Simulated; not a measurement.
# Ca8N4Te4, a composed functional: a self-consistent calculation at fixed positions

Program: an electronic-structure code (development build), plane waves with its own PAW datasets. The cell is a known structure type with other elements put in, at an estimated volume. It was generated, and needn't be a real material.

## Input

Lengths are in Å, energies in eV and positions fractional. Keys for the starting density, mixing and convergence are left out.

```yaml
crystal:
  lattice:
    - [0.0, 5.698762, 5.698762]
    - [5.698762, 0.0, 5.698762]
    - [5.698762, 5.698762, 0.0]
  atoms:
    - { symbol: Ca, position: [0.23899, 0.23899, 0.23899] }
    - { symbol: Ca, position: [0.21697, 0.76101, 0.76101] }
    - { symbol: Ca, position: [0.23899, 0.23899, 0.78303] }
    - { symbol: Ca, position: [0.76101, 0.21697, 0.76101] }
    - { symbol: Ca, position: [0.78303, 0.23899, 0.23899] }
    - { symbol: Ca, position: [0.76101, 0.76101, 0.76101] }
    - { symbol: Ca, position: [0.23899, 0.78303, 0.23899] }
    - { symbol: Ca, position: [0.76101, 0.76101, 0.21697] }
    - { symbol: "N", position: [0.0, 0.0, 0.0] }
    - { symbol: "N", position: [0.5, 0.0, 0.0] }
    - { symbol: "N", position: [0.0, 0.0, 0.5] }
    - { symbol: "N", position: [0.0, 0.5, 0.0] }
    - { symbol: Te, position: [0.5, 0.5, 0.5] }
    - { symbol: Te, position: [0.0, 0.5, 0.5] }
    - { symbol: Te, position: [0.5, 0.5, 0.0] }
    - { symbol: Te, position: [0.5, 0.0, 0.5] }
kpoints:
  mp_grid: { grid: [3, 3, 3], shift: [0.0, 0.0, 0.0] }
magnetization:
  spin_polarized: false
scf:
  occupations: { method: fermi_dirac }
  lower_state_search: "off"
hamiltonian:
  pseudopotentials: { kind: paw }
  xc:
    exchange: { pbe: { weight: 1.0, kappa: 0.959, mu: 0.2402 } }
    correlation: { pbe: { weight: 1.0, beta: 0.0545 } }
basis:
  ecutwfc: 420
```

## Result

- Free energy: -44190.4142 eV per cell, -2761.9009 eV per atom (its zero depends on the PAW datasets)
- Energy extrapolated to zero smearing: -44190.1340 eV per cell
- Valence electrons: 164
- k-points at the start of the run: 4
- Spin: not polarised

Electrons near each atom are the smooth valence density's integral over a sphere (radii in Å: Ca 1.40, N 1.02, Te 1.40). The spheres may overlap, only waves up to 11 Å⁻¹ are summed, and the values aren't ionic charges.

| Atom | Electrons |
|---|---|
| Ca 1 | 8.49 |
| Ca 2 | 8.49 |
| Ca 3 | 8.49 |
| Ca 4 | 8.49 |
| Ca 5 | 8.49 |
| Ca 6 | 8.49 |
| Ca 7 | 8.49 |
| Ca 8 | 8.49 |
| N 9 | 4.49 |
| N 10 | 4.49 |
| N 11 | 4.49 |
| N 12 | 4.49 |
| Te 13 | 14.35 |
| Te 14 | 14.35 |
| Te 15 | 14.35 |
| Te 16 | 14.35 |

Long-wave Fourier components of the smooth valence density, as its integral over the cell times exp(-iG·r), in electrons:

| h k l | d, Å | Re | Im |
|---|---|---|---|
| 0 0 1 | 6.580 | -11.7 | 0.00 |
| 0 1 0 | 6.580 | -11.7 | 0.00 |
| 1 0 0 | 6.580 | -11.7 | 0.00 |
| 1 1 1 | 6.580 | 11.7 | 0.00 |
| 0 1 -1 | 4.030 | 1.03 | 0.00 |
| 1 0 -1 | 4.030 | 1.03 | 0.00 |
| 1 1 2 | 4.030 | -1.03 | 0.00 |
| 1 2 1 | 4.030 | -1.03 | 0.00 |
| 1 -1 0 | 4.030 | 1.03 | 0.00 |
| 2 1 1 | 4.030 | -1.03 | 0.00 |
| 0 1 2 | 3.437 | -15.1 | 0.00 |
| 0 2 1 | 3.437 | -15.1 | 0.00 |
| 1 0 2 | 3.437 | -15.1 | 0.00 |
| 1 2 2 | 3.437 | -15.1 | 0.00 |

This state isn't known to be the ground state.
